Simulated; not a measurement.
# Br4Cd2, r2SCAN with spin-orbit coupling: a self-consistent calculation at fixed positions

Program: an electronic-structure code (development build), plane waves with its own PAW datasets. The cell matches entry 8104257 of the Crystallography Open Database, at 1.028 times its volume per atom.

## Input

Lengths are in Å, energies in eV and positions fractional. Keys for the starting density, mixing and convergence are left out.

```yaml
crystal:
  lattice:
    - [2.011217, 3.483528, 0.0]
    - [-2.011217, 3.483528, 0.0]
    - [0.0, 0.0, 12.678992]
  atoms:
    - { symbol: Br, position: [0.3333, 0.3334, 0.0] }
    - { symbol: Br, position: [0.6666, 0.6667, 0.5] }
    - { symbol: Cd, position: [0.3333, 0.3334, 0.375] }
    - { symbol: Cd, position: [0.6666, 0.6667, 0.875] }
    - { symbol: Br, position: [0.0, 0.0, 0.25] }
    - { symbol: Br, position: [0.0, 0.0, 0.75] }
kpoints:
  mp_grid: { grid: [5, 5, 2], shift: [0.0, 0.0, 0.5] }
magnetization:
  noncollinear: true
  spin_orbit: true
scf:
  occupations: { method: fermi_dirac }
hamiltonian:
  pseudopotentials: { kind: paw_fr }
  xc: r2scan
basis:
  ecutwfc: 500
```

## Result

- Free energy: -27684.2826 eV per cell, -4614.0471 eV per atom (its zero depends on the PAW datasets)
- Energy extrapolated to zero smearing: -27684.2826 eV per cell
- Valence electrons: 68
- k-points at the start of the run: 15
- Spin: spinor wavefunctions, with every site's spin moment under 0.01 μB

Electrons near each atom are the smooth valence density's integral over a sphere (radii in Å: Br 1.40, Cd 1.40). The spheres may overlap, only waves up to 11 Å⁻¹ are summed, and the values aren't ionic charges.

| Atom | Electrons |
|---|---|
| Br 1 | 6.09 |
| Br 2 | 6.09 |
| Cd 3 | 18.52 |
| Cd 4 | 18.52 |
| Br 5 | 6.09 |
| Br 6 | 6.09 |

Long-wave Fourier components of the smooth valence density, as its integral over the cell times exp(-iG·r), in electrons:

| h k l | d, Å | Re | Im |
|---|---|---|---|
| 0 0 2 | 6.340 | 0.00 | 35.8 |
| 0 1 0 | 3.483 | -11.0 | 0.01 |
| 1 0 0 | 3.483 | -11.0 | -0.01 |
| 1 1 0 | 3.483 | -11.0 | 0.00 |
| 0 1 1 | 3.359 | -17.5 | 11.6 |
| 0 1 -1 | 3.359 | 17.6 | 11.6 |
| 1 0 1 | 3.359 | -17.6 | 11.6 |
| 1 0 -1 | 3.359 | 17.5 | 11.6 |
| 1 1 1 | 3.359 | 17.6 | -11.6 |
| 1 1 -1 | 3.359 | -17.6 | -11.6 |
| 0 0 4 | 3.170 | -15.2 | 0.00 |
| 0 1 2 | 3.053 | -8.90 | -13.5 |
| 0 1 -2 | 3.053 | -8.88 | 13.5 |
| 1 0 2 | 3.053 | -8.88 | -13.5 |

This state isn't known to be the ground state.
